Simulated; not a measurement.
# Yb2Cr2O8, r2SCAN: a self-consistent calculation at fixed positions

Program: an electronic-structure code (development build), plane waves with its own PAW datasets. The cell matches entry 1008141 of the Crystallography Open Database, at 1.029 times its volume per atom.

## Input

Lengths are in Å, energies in eV and positions fractional. Keys for the starting density, mixing and convergence are left out.

```yaml
crystal:
  lattice:
    - [-3.562701, 3.562701, 3.13768]
    - [3.562701, -3.562701, 3.13768]
    - [3.562701, 3.562701, -3.13768]
  atoms:
    - { symbol: Yb, position: [0.0, 0.0, 0.0] }
    - { symbol: Yb, position: [0.75, 0.25, 0.5] }
    - { symbol: Cr, position: [0.5, 0.5, 0.0] }
    - { symbol: Cr, position: [0.25, 0.75, 0.5] }
    - { symbol: O, position: [0.514, 0.332, 0.182] }
    - { symbol: O, position: [0.082, 0.4, 0.318] }
    - { symbol: O, position: [0.15, 0.332, 0.818] }
    - { symbol: O, position: [0.082, 0.764, 0.682] }
    - { symbol: O, position: [0.236, 0.918, 0.318] }
    - { symbol: O, position: [0.668, 0.486, 0.818] }
    - { symbol: O, position: [0.6, 0.918, 0.682] }
    - { symbol: O, position: [0.668, 0.85, 0.182] }
kpoints:
  mp_grid: { grid: [4, 4, 4], shift: [0.5, 0.5, 0.5] }
magnetization:
  spin_polarized: false
scf:
  occupations: { method: fermi_dirac }
  lower_state_search: standard
hamiltonian:
  pseudopotentials: { kind: paw }
  xc: r2scan
total_charge: 1
basis:
  ecutwfc: 500
```

## Result

- Free energy: -38945.8426 eV per cell, -3245.4869 eV per atom (its zero depends on the PAW datasets)
- Energy extrapolated to zero smearing: -38945.6296 eV per cell
- Valence electrons: 123
- k-points at the start of the run: 11
- Spin: not polarised

Electrons near each atom are the smooth valence density's integral over a sphere (radii in Å: Yb 1.40, Cr 1.40, O 0.95). The spheres may overlap, only waves up to 11 Å⁻¹ are summed, and the values aren't ionic charges.

| Atom | Electrons |
|---|---|
| Yb 1 | 21.91 |
| Yb 2 | 21.91 |
| Cr 3 | 16.37 |
| Cr 4 | 16.37 |
| O 5 | 5.71 |
| O 6 | 5.71 |
| O 7 | 5.71 |
| O 8 | 5.71 |
| O 9 | 5.71 |
| O 10 | 5.71 |
| O 11 | 5.71 |
| O 12 | 5.71 |

Long-wave Fourier components of the smooth valence density, as its integral over the cell times exp(-iG·r), in electrons:

| h k l | d, Å | Re | Im |
|---|---|---|---|
| 0 1 0 | 4.709 | 6.52 | -6.52 |
| 0 1 -1 | 4.709 | 6.52 | 6.52 |
| 1 0 0 | 4.709 | 6.52 | 6.52 |
| 1 0 -1 | 4.709 | 6.52 | -6.52 |
| 1 -1 1 | 3.563 | 62.5 | 0.00 |
| 1 -1 -1 | 3.563 | 62.5 | 0.00 |
| 0 1 -2 | 2.841 | 0.08 | -0.08 |
| 1 0 -2 | 2.841 | 0.08 | 0.08 |
| 0 1 1 | 2.841 | 0.08 | 0.08 |
| 1 0 1 | 2.841 | 0.08 | -0.08 |
| 1 -2 0 | 2.841 | 0.08 | -0.08 |
| 1 -2 1 | 2.841 | 0.08 | 0.08 |
| 2 -1 0 | 2.841 | 0.08 | -0.08 |
| 2 -1 -1 | 2.841 | 0.08 | 0.08 |

This state isn't known to be the ground state.
